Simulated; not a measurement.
# Co2Re2N4, CAM-B3LYP: a self-consistent calculation at fixed positions

Program: an electronic-structure code (development build), plane waves with its own PAW datasets. The cell is a known structure type with other elements put in, at an estimated volume. It was generated, and needn't be a real material.

## Input

Lengths are in Å, energies in eV and positions fractional. Keys for the starting density, mixing and convergence are left out.

```yaml
crystal:
  lattice:
    - [2.761782, 0.0, 0.0]
    - [-1.380886, 2.391777, 0.0]
    - [0.0, 0.0, 10.010134]
  atoms:
    - { symbol: Co, position: [0.0, 0.0, 0.0] }
    - { symbol: Co, position: [0.0, 0.0, 0.5] }
    - { symbol: Re, position: [0.33333, 0.66667, 0.75] }
    - { symbol: Re, position: [0.66666, 0.33333, 0.25] }
    - { symbol: "N", position: [0.33333, 0.66667, 0.1384] }
    - { symbol: "N", position: [0.66666, 0.33333, 0.6384] }
    - { symbol: "N", position: [0.33333, 0.66667, 0.3616] }
    - { symbol: "N", position: [0.66667, 0.33334, 0.8616] }
kpoints:
  mp_grid: { grid: [5, 5, 1], shift: [0, 0, 0] }
magnetization:
  spin_polarized: false
scf:
  occupations: { method: fermi_dirac }
hamiltonian:
  pseudopotentials: { kind: paw }
  xc: cam_b3lyp
basis:
  ecutwfc: 420
```

## Result

The hybrid ran on the mesh above. Its free energy and density were then corrected to a 7×7×2 mesh, by adding the change that a BLYP run showed between the two meshes.

- Free energy: -33589.8144 eV per cell, -4198.7268 eV per atom (its zero depends on the PAW datasets)
- Valence electrons: 84
- k-points at the start of the run: 5
- Spin: not polarised

Electrons near each atom are the smooth valence density's integral over a sphere (radii in Å: Co 1.39, Re 1.40, N 1.02). The spheres may overlap, only waves up to 11 Å⁻¹ are summed, and the values aren't ionic charges.

| Atom | Electrons |
|---|---|
| Co 1 | 17.12 |
| Co 2 | 17.12 |
| Re 3 | 15.33 |
| Re 4 | 15.33 |
| N 5 | 5.42 |
| N 6 | 5.42 |
| N 7 | 5.42 |
| N 8 | 5.42 |

Long-wave Fourier components of the smooth valence density, as its integral over the cell times exp(-iG·r), in electrons:

| h k l | d, Å | Re | Im |
|---|---|---|---|
| 0 0 2 | 5.005 | 3.71 | 0.00 |
| 0 0 4 | 2.502 | 25.2 | 0.00 |
| 0 1 0 | 2.392 | 10.4 | 0.00 |
| 1 0 0 | 2.392 | 10.4 | 0.00 |
| 1 -1 0 | 2.392 | 10.4 | 0.00 |
| 0 1 1 | 2.326 | -3.25 | 0.00 |
| 0 1 -1 | 2.326 | 3.25 | 0.00 |
| 1 0 1 | 2.326 | 3.25 | 0.00 |
| 1 0 -1 | 2.326 | -3.25 | 0.00 |
| 1 -1 1 | 2.326 | -3.25 | 0.00 |
| 1 -1 -1 | 2.326 | 3.25 | 0.00 |
| 0 1 2 | 2.158 | 26.6 | 0.00 |
| 0 1 -2 | 2.158 | 26.6 | 0.00 |
| 1 0 2 | 2.158 | 26.6 | 0.00 |

This state isn't known to be the ground state.
